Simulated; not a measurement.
# SmC2Co, r2SCANh: a self-consistent calculation at fixed positions

Program: an electronic-structure code (development build), plane waves with its own PAW datasets. The cell is a known structure type with other elements put in, at an estimated volume. It was generated, and needn't be a real material.

## Input

Lengths are in Å, energies in eV and positions fractional. Keys for the starting density, mixing and convergence are left out.

```yaml
crystal:
  lattice:
    - [-3.667809, 0.0, 0.0]
    - [0.0, -2.318196, 3.107105]
    - [0.0, 2.318196, 3.107105]
  atoms:
    - { symbol: Sm, position: [0.0, 0.0, 0.0] }
    - { symbol: C, position: [0.5, 0.145, 0.453] }
    - { symbol: C, position: [0.5, 0.453, 0.145] }
    - { symbol: Co, position: [0.5, 0.622, 0.622] }
kpoints:
  mp_grid: { grid: [3, 3, 3], shift: [0, 0, 0] }
magnetization:
  spin_polarized: false
scf:
  occupations: { method: fermi_dirac, width: 0.0244 }
hamiltonian:
  pseudopotentials: { kind: paw }
  xc: r2scanh
basis:
  ecutwfc: 500
```

## Result

The hybrid ran on the mesh above. Its free energy and density were then corrected to a 5×5×5 mesh, by adding the change that an r2SCAN run showed between the two meshes.

- Free energy: -13885.6353 eV per cell, -3471.4088 eV per atom (its zero depends on the PAW datasets)
- Valence electrons: 41
- Spin: not polarised

Electrons near each atom are the smooth valence density's integral over a sphere (radii in Å: Sm 1.40, C 1.06, Co 1.39). The spheres may overlap, only waves up to 11 Å⁻¹ are summed, and the values aren't ionic charges.

| Atom | Electrons |
|---|---|
| Sm 1 | 13.77 |
| C 2 | 4.09 |
| C 3 | 4.09 |
| Co 4 | 17.30 |

Long-wave Fourier components of the smooth valence density, as its integral over the cell times exp(-iG·r), in electrons:

| h k l | d, Å | Re | Im |
|---|---|---|---|
| 0 0 1 | 3.716 | -0.55 | 6.66 |
| 0 1 0 | 3.716 | -0.55 | 6.66 |
| 1 0 0 | 3.668 | -9.15 | 0.00 |
| 0 1 1 | 3.107 | 5.46 | -10.1 |
| 1 0 1 | 2.610 | 16.5 | -5.99 |
| 1 0 -1 | 2.610 | 16.5 | 6.00 |
| 1 1 0 | 2.610 | 16.5 | -5.99 |
| 1 -1 0 | 2.610 | 16.5 | 5.99 |
| 1 1 1 | 2.371 | 9.01 | 9.00 |
| 1 -1 -1 | 2.371 | 9.02 | -8.99 |
| 0 1 -1 | 2.318 | 16.0 | 0.00 |
| 1 1 -1 | 1.960 | -3.56 | 0.00 |
| 1 -1 1 | 1.960 | -3.57 | 0.00 |
| 0 1 2 | 1.891 | 11.6 | 7.48 |

This state isn't known to be the ground state.
